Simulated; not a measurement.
# Sc3SnSi, PBE: a self-consistent calculation at fixed positions

Program: an electronic-structure code (development build), plane waves with its own PAW datasets. The cell is a known structure type with other elements put in, then strained and with its atoms displaced. It was generated, and needn't be a real material.

## Input

Lengths are in Å, energies in eV and positions fractional. Keys for the starting density, mixing and convergence are left out.

```yaml
crystal:
  lattice:
    - [4.570438, -0.006183, -0.057588]
    - [-0.006183, 4.502049, 0.081121]
    - [-0.057588, 0.081121, 4.6402]
  atoms:
    - { symbol: Sc, position: [0.010888, 0.50753, 0.501472] }
    - { symbol: Sc, position: [0.526362, 0.000683, 0.503478] }
    - { symbol: Sc, position: [0.503998, 0.48724, 0.994974] }
    - { symbol: Sn, position: [0.002008, 0.007067, 0.991179] }
    - { symbol: Si, position: [0.506712, 0.508153, 0.497471] }
kpoints:
  mp_grid: { grid: [4, 4, 4], shift: [0.5, 0.5, 0.0] }
magnetization:
  spin_polarized: false
scf:
  occupations: { method: fermi_dirac }
  lower_state_search: "off"
hamiltonian:
  pseudopotentials: { kind: paw }
  xc: pbe
basis:
  ecutwfc: 420
```

## Result

- Free energy: -13067.6574 eV per cell, -2613.5315 eV per atom (its zero depends on the PAW datasets)
- Energy extrapolated to zero smearing: -13067.6209 eV per cell
- Valence electrons: 51
- k-points at the start of the run: 32
- Spin: not polarised

Electrons near each atom are the smooth valence density's integral over a sphere (radii in Å: Sc 1.40, Sn 1.40, Si 1.40). The spheres may overlap, only waves up to 11 Å⁻¹ are summed, and the values aren't ionic charges.

| Atom | Electrons |
|---|---|
| Sc 1 | 9.96 |
| Sc 2 | 10.02 |
| Sc 3 | 9.91 |
| Sn 4 | 12.32 |
| Si 5 | 4.56 |

Long-wave Fourier components of the smooth valence density, as its integral over the cell times exp(-iG·r), in electrons:

| h k l | d, Å | Re | Im |
|---|---|---|---|
| 0 0 1 | 4.637 | -0.19 | 1.10 |
| 1 0 0 | 4.569 | -0.04 | 1.00 |
| 0 1 0 | 4.500 | -0.08 | -0.66 |
| 1 0 -1 | 3.296 | 3.55 | -0.88 |
| 0 1 1 | 3.288 | 3.63 | -0.94 |
| 1 0 1 | 3.215 | 3.38 | -0.45 |
| 1 -1 0 | 3.209 | 3.51 | 0.80 |
| 1 1 0 | 3.203 | 3.56 | 1.64 |
| 0 1 -1 | 3.174 | 3.36 | -1.64 |
| 1 -1 -1 | 2.693 | 23.7 | -1.83 |
| 1 1 1 | 2.645 | 23.3 | -1.25 |
| 1 1 -1 | 2.626 | 23.2 | -2.02 |
| 1 -1 1 | 2.588 | 22.8 | -0.99 |
| 0 0 2 | 2.318 | 21.3 | 0.68 |

This state isn't known to be the ground state.
